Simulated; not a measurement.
# Rb4Fe4O10, PBE +U: a self-consistent calculation at fixed positions

Program: an electronic-structure code (development build), plane waves with its own PAW datasets. The cell is a known structure type with other elements put in, at an estimated volume. It was generated, and needn't be a real material.

## Input

Lengths are in Å, energies in eV and positions fractional. Keys for the starting density, mixing and convergence are left out.

```yaml
crystal:
  lattice:
    - [5.54934048, 1.86894304, 0.0]
    - [-5.54934048, 5.6068311, 0.0]
    - [1.226346, 0.0, -6.74946072]
  atoms:
    - { symbol: Rb, position: [0.39832, 0.20056, 0.15134] }
    - { symbol: Rb, position: [0.89832, 0.70056, 0.15134] }
    - { symbol: Rb, position: [0.10168, 0.29944, 0.84866] }
    - { symbol: Rb, position: [0.60168, 0.79944, 0.84866] }
    - { symbol: Fe, position: [0.27884, 0.57372, 0.41163] }
    - { symbol: Fe, position: [0.77884, 0.07372, 0.41163] }
    - { symbol: Fe, position: [0.22116, 0.92628, 0.58837] }
    - { symbol: Fe, position: [0.72116, 0.42628, 0.58837] }
    - { symbol: O, position: [0.017, 0.661, 0.5214] }
    - { symbol: O, position: [0.517, 0.161, 0.5214] }
    - { symbol: O, position: [0.483, 0.839, 0.4786] }
    - { symbol: O, position: [0.983, 0.339, 0.4786] }
    - { symbol: O, position: [0.0, 0.0, 0.5] }
    - { symbol: O, position: [0.5, 0.5, 0.5] }
    - { symbol: O, position: [0.31445, 0.56185, 0.1645] }
    - { symbol: O, position: [0.81445, 0.06185, 0.1645] }
    - { symbol: O, position: [0.18555, 0.93815, 0.8355] }
    - { symbol: O, position: [0.68555, 0.43815, 0.8355] }
kpoints:
  mp_grid: { grid: [4, 3, 3], shift: [0.5, 0.0, 0.0] }
magnetization:
  spin_polarized: true
scf:
  occupations: { method: gaussian, width: 0.0461 }
hamiltonian:
  pseudopotentials: { kind: paw }
  xc: pbe
  hubbard:
    projectors: all-electron-ortho-atomic
    sites: [{ species: Fe, l: d, u_eff: 2.27 }]
basis:
  ecutwfc: 420
```

## Result

- Free energy: -36658.1825 eV per cell, -2036.5657 eV per atom (its zero depends on the PAW datasets)
- Energy extrapolated to zero smearing: -36658.1825 eV per cell
- Valence electrons: 160
- k-points at the start of the run: 18 (the crystal's symmetry wasn't imposed)
- Spin: collinear
- Total spin moment of the cell: about 0.0 μB

Electrons near each atom are the smooth valence density's integral over a sphere (radii in Å: Rb 1.40, Fe 1.40, O 0.95). The spheres may overlap, only waves up to 11 Å⁻¹ are summed, and the values aren't ionic charges. The spin moments are the program's own, from other spheres that don't overlap.

| Atom | Electrons | Spin moment, μB |
|---|---|---|
| Rb 1 | 7.49 | 0.00 |
| Rb 2 | 7.49 | 0.00 |
| Rb 3 | 7.49 | 0.00 |
| Rb 4 | 7.49 | 0.00 |
| Fe 5 | 17.02 | 2.67 |
| Fe 6 | 17.02 | -2.67 |
| Fe 7 | 17.02 | 2.67 |
| Fe 8 | 17.02 | -2.67 |
| O 9 | 5.68 | 0.03 |
| O 10 | 5.68 | -0.03 |
| O 11 | 5.68 | 0.03 |
| O 12 | 5.68 | -0.03 |
| O 13 | 5.67 | 0.00 |
| O 14 | 5.67 | 0.00 |
| O 15 | 5.66 | 0.22 |
| O 16 | 5.66 | -0.22 |
| O 17 | 5.66 | 0.22 |
| O 18 | 5.66 | -0.22 |

Long-wave Fourier components of the smooth valence density, as its integral over the cell times exp(-iG·r), in electrons:

| h k l | d, Å | Re | Im |
|---|---|---|---|
| 0 0 1 | 6.750 | -54.8 | 0.00 |
| 1 -1 0 | 5.460 | -8.78 | 0.00 |
| 1 -1 1 | 4.673 | 48.9 | 0.00 |
| 1 -1 -1 | 3.916 | -10.2 | 0.00 |
| 0 2 0 | 3.536 | 28.0 | 0.00 |
| 1 1 0 | 3.536 | 28.1 | 0.00 |
| 0 0 2 | 3.375 | 33.8 | 0.00 |
| 0 2 -1 | 3.210 | 10.7 | 0.00 |
| 1 1 1 | 3.210 | 10.7 | 0.00 |
| 1 -1 2 | 3.132 | -51.8 | 0.00 |
| 0 2 1 | 3.061 | -61.9 | 0.00 |
| 1 1 -1 | 3.061 | -61.9 | 0.00 |
| 2 -2 0 | 2.730 | -59.5 | 0.00 |
| 2 -2 1 | 2.704 | -10.4 | 0.00 |

This state isn't known to be the ground state.
